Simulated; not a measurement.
# Si2Os2I, a composed functional: a self-consistent calculation at fixed positions

Program: an electronic-structure code (development build), plane waves with its own PAW datasets. The cell is a known structure type with other elements put in, at an estimated volume. It was generated, and needn't be a real material.

## Input

Lengths are in Å, energies in eV and positions fractional. Keys for the starting density, mixing and convergence are left out.

```yaml
crystal:
  lattice:
    - [0.0, 4.45224755, 0.0]
    - [4.45224755, 0.0, 0.0]
    - [2.22612428, 2.22612428, -5.21731407]
  atoms:
    - { symbol: Si, position: [0.381, 0.381, 0.238] }
    - { symbol: Si, position: [0.619, 0.619, 0.762] }
    - { symbol: Os, position: [0.75, 0.25, 0.5] }
    - { symbol: Os, position: [0.25, 0.75, 0.5] }
    - { symbol: I, position: [0.0, 0.0, 0.0] }
kpoints:
  mp_grid: { grid: [5, 5, 4], shift: [0.0, 0.0, 0.5] }
magnetization:
  spin_polarized: false
scf:
  occupations: { method: methfessel_paxton, width: 0.0895 }
  lower_state_search: "off"
hamiltonian:
  pseudopotentials: { kind: paw }
  xc: { exchange: slater, correlation: lyp }
basis:
  ecutwfc: 420
```

## Result

- Free energy: -30510.6084 eV per cell, -6102.1217 eV per atom (its zero depends on the PAW datasets)
- Energy extrapolated to zero smearing: -30510.6086 eV per cell
- Valence electrons: 57
- k-points at the start of the run: 30
- Spin: not polarised

Electrons near each atom are the smooth valence density's integral over a sphere (radii in Å: Si 1.40, Os 1.40, I 1.40). The spheres may overlap, only waves up to 11 Å⁻¹ are summed, and the values aren't ionic charges.

| Atom | Electrons |
|---|---|
| Si 1 | 3.36 |
| Si 2 | 3.36 |
| Os 3 | 14.58 |
| Os 4 | 14.58 |
| I 5 | 14.88 |

Long-wave Fourier components of the smooth valence density, as its integral over the cell times exp(-iG·r), in electrons:

| h k l | d, Å | Re | Im |
|---|---|---|---|
| 0 0 1 | 5.217 | -11.9 | 0.00 |
| 0 1 0 | 4.095 | 9.56 | 0.00 |
| 0 1 1 | 4.095 | 9.56 | 0.00 |
| 1 0 0 | 4.095 | 9.56 | 0.00 |
| 1 0 1 | 4.095 | 9.56 | 0.00 |
| 1 1 1 | 3.148 | -6.22 | 0.00 |
| 1 -1 0 | 3.148 | -6.23 | 0.00 |
| 0 1 2 | 2.741 | 10.3 | 0.00 |
| 0 1 -1 | 2.741 | 10.3 | 0.00 |
| 1 0 2 | 2.741 | 10.3 | 0.00 |
| 1 0 -1 | 2.741 | 10.3 | 0.00 |
| 1 1 0 | 2.696 | 25.2 | 0.00 |
| 1 1 2 | 2.696 | 25.2 | 0.00 |
| 1 -1 1 | 2.696 | 25.2 | 0.00 |

This state isn't known to be the ground state.
